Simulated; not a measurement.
# Bi4Th2, a composed functional: a self-consistent calculation at fixed positions

Program: an electronic-structure code (development build), plane waves with its own PAW datasets. The cell matches entry 9008341 of the Crystallography Open Database, at 1.006 times its volume per atom.

## Input

Lengths are in Å, energies in eV and positions fractional. Keys for the starting density, mixing and convergence are left out.

```yaml
crystal:
  lattice:
    - [4.50141852, 0.0, 0.0]
    - [0.0, 4.50141852, 0.0]
    - [0.0, 0.0, 9.3174954]
  atoms:
    - { symbol: Bi, position: [0.0, 0.0, 0.0] }
    - { symbol: Bi, position: [0.5, 0.5, 0.0] }
    - { symbol: Bi, position: [0.5, 0.0, 0.63] }
    - { symbol: Bi, position: [0.0, 0.5, 0.37] }
    - { symbol: Th, position: [0.5, 0.0, 0.28] }
    - { symbol: Th, position: [0.0, 0.5, 0.72] }
kpoints:
  mp_grid: { grid: [4, 4, 2], shift: [0.0, 0.0, 0.5] }
magnetization:
  spin_polarized: false
scf:
  occupations: { method: gaussian, width: 0.0376 }
  lower_state_search: "off"
hamiltonian:
  pseudopotentials: { kind: paw }
  xc: { exchange: { pbe: 0.77, slater: 0.23 }, correlation: lda }
basis:
  ecutwfc: 420
```

## Result

- Free energy: -76070.4837 eV per cell, -12678.4139 eV per atom (its zero depends on the PAW datasets)
- Energy extrapolated to zero smearing: -76070.4795 eV per cell
- Valence electrons: 84
- k-points at the start of the run: 6
- Spin: not polarised

Electrons near each atom are the smooth valence density's integral over a sphere (radii in Å: Bi 1.40, Th 1.40). The spheres may overlap, only waves up to 11 Å⁻¹ are summed, and the values aren't ionic charges.

| Atom | Electrons |
|---|---|
| Bi 1 | 12.97 |
| Bi 2 | 12.97 |
| Bi 3 | 13.08 |
| Bi 4 | 13.08 |
| Th 5 | 8.53 |
| Th 6 | 8.53 |

Long-wave Fourier components of the smooth valence density, as its integral over the cell times exp(-iG·r), in electrons:

| h k l | d, Å | Re | Im |
|---|---|---|---|
| 0 0 1 | 9.318 | 4.76 | 0.00 |
| 0 0 2 | 4.659 | 7.65 | 0.00 |
| 0 1 1 | 4.053 | 0.00 | 3.09 |
| 0 1 -1 | 4.053 | 0.00 | -3.09 |
| 1 0 1 | 4.053 | 0.00 | -3.09 |
| 1 0 -1 | 4.053 | 0.00 | 3.09 |
| 0 1 2 | 3.237 | 0.00 | -14.0 |
| 0 1 -2 | 3.237 | 0.00 | 14.0 |
| 1 0 2 | 3.237 | 0.00 | 14.0 |
| 1 0 -2 | 3.237 | 0.00 | -14.0 |
| 1 1 0 | 3.183 | -8.50 | 0.00 |
| 1 -1 0 | 3.183 | -8.50 | 0.00 |
| 0 0 3 | 3.106 | 33.3 | 0.00 |
| 1 1 1 | 3.012 | 28.3 | 0.00 |

This state isn't known to be the ground state.
